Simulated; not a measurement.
# As4Te6, PBE: a self-consistent calculation at fixed positions

Program: an electronic-structure code (development build), plane waves with its own PAW datasets. The cell is a crystal's, with a point defect. It was generated, and needn't be a real material.

## Input

Lengths are in Å, energies in eV and positions fractional. Keys for the starting density, mixing and convergence are left out.

```yaml
crystal:
  lattice:
    - [-0.006302, 4.042999, 0.035234]
    - [7.24795, -2.032753, -0.100355]
    - [1.002929, -0.087801, -9.910455]
  atoms:
    - { symbol: As, position: [0.231838, 0.402765, 0.849518] }
    - { symbol: As, position: [0.759077, 0.596919, 0.139177] }
    - { symbol: As, position: [0.613369, 0.236704, 0.563952] }
    - { symbol: Te, position: [0.412365, 0.772411, 0.45872] }
    - { symbol: Te, position: [0.064966, 0.046186, 0.718473] }
    - { symbol: Te, position: [0.947307, 0.946685, 0.294959] }
    - { symbol: Te, position: [0.760722, 0.573809, 0.666336] }
    - { symbol: As, position: [0.189533, 0.445712, 0.334232] }
    - { symbol: Te, position: [0.388646, 0.746275, 0.961129] }
    - { symbol: Te, position: [0.628028, 0.245315, 0.035654] }
kpoints:
  mp_grid: { grid: [5, 3, 2], shift: [0.0, 0.0, 0.0] }
magnetization:
  spin_polarized: false
scf:
  occupations: { method: fermi_dirac }
  lower_state_search: "off"
hamiltonian:
  pseudopotentials: { kind: paw }
  xc: pbe
basis:
  ecutwfc: 420
```

## Result

- Free energy: -61302.7931 eV per cell, -6130.2793 eV per atom (its zero depends on the PAW datasets)
- Energy extrapolated to zero smearing: -61302.7499 eV per cell
- Valence electrons: 156
- k-points at the start of the run: 16
- Spin: not polarised

Electrons near each atom are the smooth valence density's integral over a sphere (radii in Å: As 1.40, Te 1.40). The spheres may overlap, only waves up to 11 Å⁻¹ are summed, and the values aren't ionic charges.

| Atom | Electrons |
|---|---|
| As 1 | 13.81 |
| As 2 | 13.77 |
| As 3 | 13.75 |
| Te 4 | 14.06 |
| Te 5 | 14.00 |
| Te 6 | 14.07 |
| Te 7 | 14.08 |
| As 8 | 13.69 |
| Te 9 | 14.05 |
| Te 10 | 13.99 |

Long-wave Fourier components of the smooth valence density, as its integral over the cell times exp(-iG·r), in electrons:

| h k l | d, Å | Re | Im |
|---|---|---|---|
| 0 0 1 | 9.897 | -2.77 | 3.60 |
| 0 1 0 | 7.200 | -17.9 | 2.74 |
| 0 1 1 | 6.160 | 3.49 | -1.69 |
| 0 1 -1 | 5.535 | -22.7 | -1.75 |
| 0 0 2 | 4.949 | 1.29 | -0.85 |
| 0 1 2 | 4.310 | -9.33 | 2.98 |
| 1 -1 0 | 3.893 | 7.13 | 1.87 |
| 1 0 0 | 3.891 | -6.66 | 2.28 |
| 0 1 -2 | 3.880 | 4.78 | 0.62 |
| 1 -1 -1 | 3.683 | -6.44 | -3.21 |
| 1 0 1 | 3.638 | 1.10 | -3.81 |
| 1 0 -1 | 3.604 | -10.8 | 3.68 |
| 0 2 0 | 3.600 | -2.59 | -0.84 |
| 1 -1 1 | 3.566 | 5.05 | 2.23 |

This state isn't known to be the ground state.
